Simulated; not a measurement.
# Ga4CaBaO8, a composed functional: a self-consistent calculation at fixed positions

Program: an electronic-structure code (development build), plane waves with its own PAW datasets. The cell is a slab in vacuum. It was generated, and needn't be a real material.

## Input

Lengths are in Å, energies in eV and positions fractional. Keys for the starting density, mixing and convergence are left out.

```yaml
crystal:
  lattice:
    - [5.200349, 0.0, 0.0]
    - [-0.102491, 9.232879, 0.0]
    - [0.0, 0.0, 19.57437332]
  atoms:
    - { symbol: Ga, position: [0.573098, 0.929729, 0.47995574] }
    - { symbol: Ga, position: [0.055975, 0.759019, 0.44411736] }
    - { symbol: Ga, position: [0.069355, 0.427184, 0.44358316] }
    - { symbol: Ga, position: [0.562231, 0.261565, 0.48063308] }
    - { symbol: Ca, position: [0.061128, 0.099617, 0.56470697] }
    - { symbol: Ba, position: [0.61171, 0.604324, 0.56575877] }
    - { symbol: O, position: [0.225622, 0.92815, 0.48135909] }
    - { symbol: O, position: [0.715964, 0.767981, 0.44069573] }
    - { symbol: O, position: [0.705706, 0.419619, 0.44082398] }
    - { symbol: O, position: [0.203231, 0.270476, 0.48517465] }
    - { symbol: O, position: [0.688713, 0.268844, 0.5656454] }
    - { symbol: O, position: [0.697295, 0.92976, 0.56549711] }
    - { symbol: O, position: [0.674309, 0.092064, 0.43424123] }
    - { symbol: O, position: [0.186921, 0.593152, 0.48641138] }
kpoints:
  mp_grid: { grid: [4, 2, 1], shift: [0.5, 0.0, 0.0] }
magnetization:
  spin_polarized: false
scf:
  occupations: { method: fermi_dirac, width: 0.0474 }
  lower_state_search: "off"
hamiltonian:
  pseudopotentials: { kind: paw }
  xc: { exchange: r2scan, correlation: pbe }
efield:
  axis: 3
  dipole_correction: true
basis:
  ecutwfc: 500
```

## Result

- Free energy: -27497.1774 eV per cell, -1964.0841 eV per atom (its zero depends on the PAW datasets)
- Energy extrapolated to zero smearing: -27497.1773 eV per cell
- Valence electrons: 120
- k-points at the start of the run: 4
- Spin: not polarised

Electrons near each atom are the smooth valence density's integral over a sphere (radii in Å: Ga 1.40, Ca 1.40, Ba 1.40, O 0.95). The spheres may overlap, only waves up to 11 Å⁻¹ are summed, and the values aren't ionic charges.

| Atom | Electrons |
|---|---|
| Ga 1 | 13.69 |
| Ga 2 | 12.74 |
| Ga 3 | 12.77 |
| Ga 4 | 13.44 |
| Ca 5 | 8.33 |
| Ba 6 | 7.27 |
| O 7 | 5.72 |
| O 8 | 5.76 |
| O 9 | 5.72 |
| O 10 | 5.76 |
| O 11 | 5.67 |
| O 12 | 5.68 |
| O 13 | 5.72 |
| O 14 | 5.73 |

Long-wave Fourier components of the smooth valence density, as the integral over the cell of the density times exp(-iG·r), in electrons:

| h k l | d, Å | Re | Im |
|---|---|---|---|
| 0 0 1 | 19.574 | -113 | -8.16 |
| 0 0 2 | 9.787 | 93.5 | 16.1 |
| 0 1 0 | 9.233 | 5.72 | -4.23 |
| 0 1 1 | 8.351 | -2.93 | 8.02 |
| 0 1 -1 | 8.351 | -8.33 | 0.34 |
| 0 1 2 | 6.716 | 0.41 | -11.0 |
| 0 1 -2 | 6.716 | 10.3 | 2.96 |
| 0 0 3 | 6.525 | -66.2 | -23.5 |
| 0 1 3 | 5.329 | 1.41 | 12.7 |
| 0 1 -3 | 5.329 | -11.4 | -5.10 |
| 1 0 0 | 5.200 | -2.71 | 13.3 |
| 1 0 1 | 5.026 | 0.86 | -14.9 |
| 1 0 -1 | 5.026 | 5.22 | -7.68 |
| 0 0 4 | 4.894 | 36.7 | 29.5 |

This state isn't known to be the ground state.
